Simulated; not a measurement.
# Te2Sm2, PBE +U: a self-consistent calculation at fixed positions

Program: an electronic-structure code (development build), plane waves with its own PAW datasets. The cell matches entry 1541234 of the Crystallography Open Database, at 1.012 times its volume per atom.

## Input

Lengths are in Å, energies in eV and positions fractional. Keys for the starting density, mixing and convergence are left out.

```yaml
crystal:
  lattice:
    - [0.0, 3.30332783, 3.30332783]
    - [3.30332783, 0.0, 3.30332783]
    - [6.60665567, 6.60665567, 0.0]
  atoms:
    - { symbol: Te, position: [0.5, 0.5, 0.25] }
    - { symbol: Te, position: [0.5, 0.5, 0.75] }
    - { symbol: Sm, position: [0.0, 0.0, 0.0], spin: 5.0 }
    - { symbol: Sm, position: [0.0, 0.0, 0.5], spin: -5.0 }
kpoints:
  mp_grid: { grid: [5, 5, 3], shift: [0.5, 0.5, 0.5] }
magnetization:
  spin_polarized: true
scf:
  occupations: { method: fermi_dirac }
hamiltonian:
  pseudopotentials: { kind: paw }
  xc: pbe
  hubbard:
    projectors: all-electron-ortho-atomic
    sites: [{ species: Sm, l: f, u_eff: 6.27 }]
basis:
  ecutwfc: 420
```

## Result

- Free energy: -30454.8128 eV per cell, -7613.7032 eV per atom (its zero depends on the PAW datasets)
- Energy extrapolated to zero smearing: -30454.8127 eV per cell
- Valence electrons: 64
- k-points at the start of the run: 24
- Spin: collinear
- Total spin moment of the cell: about 0.0 μB

Electrons near each atom are the smooth valence density's integral over a sphere (radii in Å: Te 1.40, Sm 1.40). The spheres may overlap, only waves up to 11 Å⁻¹ are summed, and the values aren't ionic charges. The spin moments are the program's own, from other spheres that don't overlap.

| Atom | Electrons | Spin moment, μB |
|---|---|---|
| Te 1 | 14.23 | 0.00 |
| Te 2 | 14.23 | 0.00 |
| Sm 3 | 13.79 | 5.94 |
| Sm 4 | 13.79 | -5.94 |

Long-wave Fourier components of the smooth valence density, as its integral over the cell times exp(-iG·r), in electrons:

| h k l | d, Å | Re | Im |
|---|---|---|---|
| 0 0 2 | 3.814 | -1.33 | 0.00 |
| 1 1 2 | 3.814 | -1.32 | 0.00 |
| 0 1 0 | 3.814 | -1.32 | 0.00 |
| 1 0 0 | 3.814 | -1.32 | 0.00 |
| 0 1 2 | 3.303 | 39.7 | 0.00 |
| 1 1 0 | 3.303 | 39.7 | 0.00 |
| 1 0 2 | 3.303 | 39.7 | 0.00 |
| 1 1 4 | 2.336 | 27.9 | 0.00 |
| 0 1 -2 | 2.336 | 27.9 | 0.00 |
| 1 0 -2 | 2.336 | 27.9 | 0.00 |
| 1 2 2 | 2.336 | 27.9 | 0.00 |
| 1 -1 0 | 2.336 | 27.9 | 0.00 |
| 2 1 2 | 2.336 | 27.9 | 0.00 |
| 0 1 4 | 1.992 | -1.19 | 0.00 |

A later search on this cell and these settings reached a lower state, so the state above isn't the ground state. An open f shell has many self-consistent states, and a run often ends in a higher one.
